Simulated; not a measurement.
# Na2Eu2As2S8, PBE: a self-consistent calculation at fixed positions

Program: an electronic-structure code (development build), plane waves with its own PAW datasets. The cell is a slab in vacuum. It was generated, and needn't be a real material.

## Input

Lengths are in Å, energies in eV and positions fractional. Keys for the starting density, mixing and convergence are left out.

```yaml
crystal:
  lattice:
    - [5.888756, 0.0, 0.0]
    - [-2.248981, 5.41199, 0.0]
    - [0.0, 0.0, 21.197005]
  atoms:
    - { symbol: Na, position: [0.750851, 0.385529, 0.043262] }
    - { symbol: Na, position: [0.446493, 0.772743, 0.277528] }
    - { symbol: Eu, position: [0.069095, 0.025458, 0.393275] }
    - { symbol: Eu, position: [0.020923, 0.012543, 0.163943] }
    - { symbol: As, position: [0.792331, 0.339424, 0.275061] }
    - { symbol: As, position: [0.358505, 0.776855, 0.042707] }
    - { symbol: S, position: [0.629546, 0.181713, 0.353445] }
    - { symbol: S, position: [0.176782, 0.609867, 0.418704] }
    - { symbol: S, position: [0.59824, 0.146846, 0.189713] }
    - { symbol: S, position: [0.140809, 0.589218, 0.126222] }
    - { symbol: S, position: [0.870022, 0.723044, 0.274849] }
    - { symbol: S, position: [0.744568, 0.87512, 0.0414] }
    - { symbol: S, position: [0.314655, 0.115717, 0.03942] }
    - { symbol: S, position: [0.131073, 0.330318, 0.28115] }
kpoints:
  mp_grid: { grid: [4, 4, 1], shift: [0.5, 0.0, 0.0] }
magnetization:
  spin_polarized: false
scf:
  occupations: { method: fermi_dirac }
  lower_state_search: "off"
hamiltonian:
  pseudopotentials: { kind: paw }
  xc: pbe
basis:
  ecutwfc: 420
```

## Result

- Free energy: -37430.6689 eV per cell, -2673.6192 eV per atom (its zero depends on the PAW datasets)
- Energy extrapolated to zero smearing: -37429.7771 eV per cell
- Valence electrons: 130
- k-points at the start of the run: 8
- Spin: not polarised

Electrons near each atom are the smooth valence density's integral over a sphere (radii in Å: Na 1.40, Eu 1.40, As 1.40, S 1.32). The spheres may overlap, only waves up to 11 Å⁻¹ are summed, and the values aren't ionic charges.

| Atom | Electrons |
|---|---|
| Na 1 | 8.35 |
| Na 2 | 8.41 |
| Eu 3 | 14.62 |
| Eu 4 | 14.63 |
| As 5 | 15.20 |
| As 6 | 14.53 |
| S 7 | 5.63 |
| S 8 | 5.13 |
| S 9 | 5.36 |
| S 10 | 5.37 |
| S 11 | 5.52 |
| S 12 | 5.41 |
| S 13 | 5.45 |
| S 14 | 5.62 |

Long-wave Fourier components of the smooth valence density, as its integral over the cell times exp(-iG·r), in electrons:

| h k l | d, Å | Re | Im |
|---|---|---|---|
| 0 0 1 | 21.197 | 21.5 | -86.3 |
| 0 0 2 | 10.598 | -9.30 | -3.86 |
| 0 0 3 | 7.066 | 26.0 | -17.6 |
| 1 0 0 | 5.438 | 16.2 | -1.45 |
| 0 1 0 | 5.412 | 18.3 | -0.32 |
| 0 0 4 | 5.299 | 7.78 | -21.0 |
| 1 0 1 | 5.267 | -7.24 | -15.1 |
| 1 0 -1 | 5.267 | -16.6 | 16.5 |
| 0 1 1 | 5.244 | -4.68 | -2.34 |
| 0 1 -1 | 5.244 | 7.56 | 20.5 |
| 1 -1 0 | 4.886 | -14.3 | -0.36 |
| 1 0 2 | 4.838 | -10.0 | -11.7 |
| 1 0 -2 | 4.838 | -8.64 | -19.8 |
| 0 1 2 | 4.820 | 9.78 | 11.6 |

This state isn't known to be the ground state.
